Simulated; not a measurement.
# F6VHf, PBE with spin-orbit coupling: a self-consistent calculation at fixed positions

Program: an electronic-structure code (development build), plane waves with its own PAW datasets. The cell is strained, with displaced atoms. It was generated, and needn't be a real material.

## Input

Lengths are in Å, energies in eV and positions fractional. Keys for the starting density, mixing and convergence are left out.

```yaml
crystal:
  lattice:
    - [-0.055102, 4.167799, 4.199385]
    - [3.970302, 0.067795, 4.076488]
    - [4.055468, 4.130068, -0.017371]
  atoms:
    - { symbol: F, position: [0.24895, 0.230965, 0.757633] }
    - { symbol: F, position: [0.781082, 0.742015, 0.230981] }
    - { symbol: F, position: [0.74612, 0.249555, 0.247966] }
    - { symbol: F, position: [0.238091, 0.761064, 0.738726] }
    - { symbol: F, position: [0.268856, 0.733206, 0.250832] }
    - { symbol: F, position: [0.744191, 0.241148, 0.752668] }
    - { symbol: V, position: [0.477878, 0.539326, 0.483541], spin: 2, spin_axis: [-0.00931, 0.7044, 0.70974] }
    - { symbol: Hf, position: [0.975376, 0.011167, 0.010803] }
kpoints:
  mp_grid: { grid: [4, 4, 4], shift: [0.0, 0.0, 0.5] }
magnetization:
  noncollinear: true
  spin_orbit: true
scf:
  occupations: { method: gaussian, width: 0.1519 }
hamiltonian:
  pseudopotentials: { kind: paw_fr }
  xc: pbe
basis:
  ecutwfc: 420
```

## Result

- Free energy: -23511.6790 eV per cell, -2938.9599 eV per atom (its zero depends on the PAW datasets)
- Energy extrapolated to zero smearing: -23511.6790 eV per cell
- Valence electrons: 81
- k-points at the start of the run: 64
- Spin: spinor wavefunctions
- Total spin moment of the cell: about (0.0, 2.1, 2.1) μB

Electrons near each atom are the smooth valence density's integral over a sphere (radii in Å: F 0.96, V 1.40, Hf 1.40). The spheres may overlap, only waves up to 11 Å⁻¹ are summed, and the values aren't ionic charges. The spin moments are the program's own, under a smooth weight round each atom that overlaps its neighbours', so an atom can show some of a neighbour's spin and they needn't add up to the total.

| Atom | Electrons | Spin moment (x, y, z), μB |
|---|---|---|
| F 1 | 6.72 | 0.00, 0.04, 0.04 |
| F 2 | 6.78 | 0.00, 0.07, 0.07 |
| F 3 | 6.78 | 0.00, 0.06, 0.06 |
| F 4 | 6.76 | 0.00, 0.12, 0.12 |
| F 5 | 6.78 | 0.00, 0.17, 0.17 |
| F 6 | 6.73 | 0.00, 0.05, 0.05 |
| V 7 | 12.50 | -0.02, 1.66, 1.67 |
| Hf 8 | 24.40 | 0.00, 0.04, 0.04 |

Long-wave Fourier components of the smooth valence density, as its integral over the cell times exp(-iG·r), in electrons:

| h k l | d, Å | Re | Im |
|---|---|---|---|
| 1 0 0 | 4.816 | 11.3 | 1.68 |
| 0 0 1 | 4.760 | 11.6 | -2.40 |
| 1 1 1 | 4.730 | 10.6 | 0.39 |
| 0 1 0 | 4.628 | 11.6 | 1.04 |
| 1 1 0 | 4.144 | 42.5 | 1.44 |
| 1 0 1 | 4.114 | 42.0 | 5.18 |
| 0 1 1 | 4.039 | 41.8 | -1.90 |
| 2 1 1 | 2.958 | 14.3 | 6.11 |
| 1 0 -1 | 2.943 | 14.3 | 5.07 |
| 1 1 2 | 2.894 | 14.2 | -0.66 |
| 0 1 -1 | 2.883 | 13.8 | -5.20 |
| 1 -1 0 | 2.870 | 13.1 | 5.38 |
| 1 2 1 | 2.844 | 13.9 | -3.23 |
| 2 1 0 | 2.532 | 4.02 | 3.69 |

This state isn't known to be the ground state.
